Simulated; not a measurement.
# Ni3Si, r2SCAN: a self-consistent calculation at fixed positions

Program: an electronic-structure code (development build), plane waves with its own PAW datasets. The cell matches entry 1537795 of the Crystallography Open Database, at 1.017 times its volume per atom.

## Input

Lengths are in Å, energies in eV and positions fractional. Keys for the starting density, mixing and convergence are left out.

```yaml
crystal:
  lattice:
    - [3.571208, 0.0, 0.0]
    - [0.0, 3.571208, 0.0]
    - [0.0, 0.0, 3.571208]
  atoms:
    - { symbol: Ni, position: [0.0, 0.5, 0.5] }
    - { symbol: Ni, position: [0.5, 0.0, 0.5] }
    - { symbol: Ni, position: [0.5, 0.5, 0.0] }
    - { symbol: Si, position: [0.0, 0.0, 0.0] }
kpoints:
  mp_grid: { grid: [5, 5, 5], shift: [0.0, 0.0, 0.0] }
magnetization:
  spin_polarized: false
scf:
  occupations: { method: fermi_dirac }
  lower_state_search: "off"
hamiltonian:
  pseudopotentials: { kind: paw }
  xc: r2scan
basis:
  ecutwfc: 500
```

## Result

- Free energy: -18176.4915 eV per cell, -4544.1229 eV per atom (its zero depends on the PAW datasets)
- Energy extrapolated to zero smearing: -18176.4529 eV per cell
- Valence electrons: 58
- k-points at the start of the run: 10
- Spin: not polarised

Electrons near each atom are the smooth valence density's integral over a sphere (radii in Å: Ni 1.38, Si 1.40). The spheres may overlap, only waves up to 11 Å⁻¹ are summed, and the values aren't ionic charges.

| Atom | Electrons |
|---|---|
| Ni 1 | 17.98 |
| Ni 2 | 17.98 |
| Ni 3 | 17.98 |
| Si 4 | 3.61 |

Long-wave Fourier components of the smooth valence density, as its integral over the cell times exp(-iG·r), in electrons:

| h k l | d, Å | Re | Im |
|---|---|---|---|
| 0 0 1 | 3.571 | -13.1 | 0.00 |
| 0 1 0 | 3.571 | -13.1 | 0.00 |
| 1 0 0 | 3.571 | -13.1 | 0.00 |
| 0 1 1 | 2.525 | -11.9 | 0.00 |
| 0 1 -1 | 2.525 | -11.9 | 0.00 |
| 1 0 1 | 2.525 | -11.9 | 0.00 |
| 1 0 -1 | 2.525 | -11.9 | 0.00 |
| 1 1 0 | 2.525 | -11.9 | 0.00 |
| 1 -1 0 | 2.525 | -11.9 | 0.00 |
| 1 1 1 | 2.062 | 32.2 | 0.00 |
| 1 1 -1 | 2.062 | 32.2 | 0.00 |
| 1 -1 1 | 2.062 | 32.2 | 0.00 |
| 1 -1 -1 | 2.062 | 32.2 | 0.00 |
| 0 0 2 | 1.786 | 28.2 | 0.00 |

This state isn't known to be the ground state.
